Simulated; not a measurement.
# Sb2Sc2, PBE with spin-orbit coupling: a self-consistent calculation at fixed positions

Program: an electronic-structure code (development build), plane waves with its own PAW datasets. The cell is a known structure type with other elements put in, then strained and with its atoms displaced. It was generated, and needn't be a real material.

## Input

Lengths are in Å, energies in eV and positions fractional. Keys for the starting density, mixing and convergence are left out.

```yaml
crystal:
  lattice:
    - [4.78304, 0.01413, 0.110548]
    - [2.3747, -5.683633, 0.065308]
    - [-0.089738, 0.006842, -3.946295]
  atoms:
    - { symbol: Sb, position: [0.55093, 0.876335, 0.250158] }
    - { symbol: Sb, position: [0.431243, 0.115984, 0.745513] }
    - { symbol: Sc, position: [0.868474, 0.286796, 0.236267] }
    - { symbol: Sc, position: [0.130964, 0.712607, 0.767524] }
kpoints:
  mp_grid: { grid: [4, 3, 5], shift: [0.0, 0.0, 0.5] }
magnetization:
  noncollinear: true
  spin_orbit: true
scf:
  occupations: { method: fermi_dirac }
hamiltonian:
  pseudopotentials: { kind: paw_fr }
  xc: pbe
basis:
  ecutwfc: 420
```

## Result

- Free energy: -17243.5633 eV per cell, -4310.8908 eV per atom (its zero depends on the PAW datasets)
- Energy extrapolated to zero smearing: -17243.5052 eV per cell
- Valence electrons: 52
- k-points at the start of the run: 31
- Spin: spinor wavefunctions, with every site's spin moment under 0.01 μB

Electrons near each atom are the smooth valence density's integral over a sphere (radii in Å: Sb 1.40, Sc 1.40). The spheres may overlap, only waves up to 11 Å⁻¹ are summed, and the values aren't ionic charges.

| Atom | Electrons |
|---|---|
| Sb 1 | 13.57 |
| Sb 2 | 13.57 |
| Sc 3 | 9.33 |
| Sc 4 | 9.33 |

Long-wave Fourier components of the smooth valence density, as the integral over the cell of the density times exp(-iG·r), in electrons:

| h k l | d, Å | Re | Im |
|---|---|---|---|
| 0 1 0 | 5.691 | 14.2 | 0.44 |
| 1 0 0 | 4.416 | -10.1 | -1.18 |
| 1 1 0 | 4.397 | -12.0 | -1.67 |
| 0 0 1 | 3.943 | 1.20 | -0.02 |
| 0 1 -1 | 3.247 | -0.57 | 0.04 |
| 0 1 1 | 3.236 | -0.42 | 0.62 |
| 1 0 -1 | 3.003 | -14.5 | -0.38 |
| 1 1 -1 | 3.001 | 17.8 | 0.62 |
| 1 -1 0 | 2.980 | -18.4 | -0.24 |
| 1 2 0 | 2.963 | -19.0 | -0.83 |
| 1 0 1 | 2.883 | 16.1 | 0.35 |
| 1 1 1 | 2.874 | -15.2 | -0.48 |
| 0 2 0 | 2.845 | -9.54 | 0.01 |
| 1 -1 -1 | 2.407 | -18.9 | -0.29 |

This state isn't known to be the ground state.
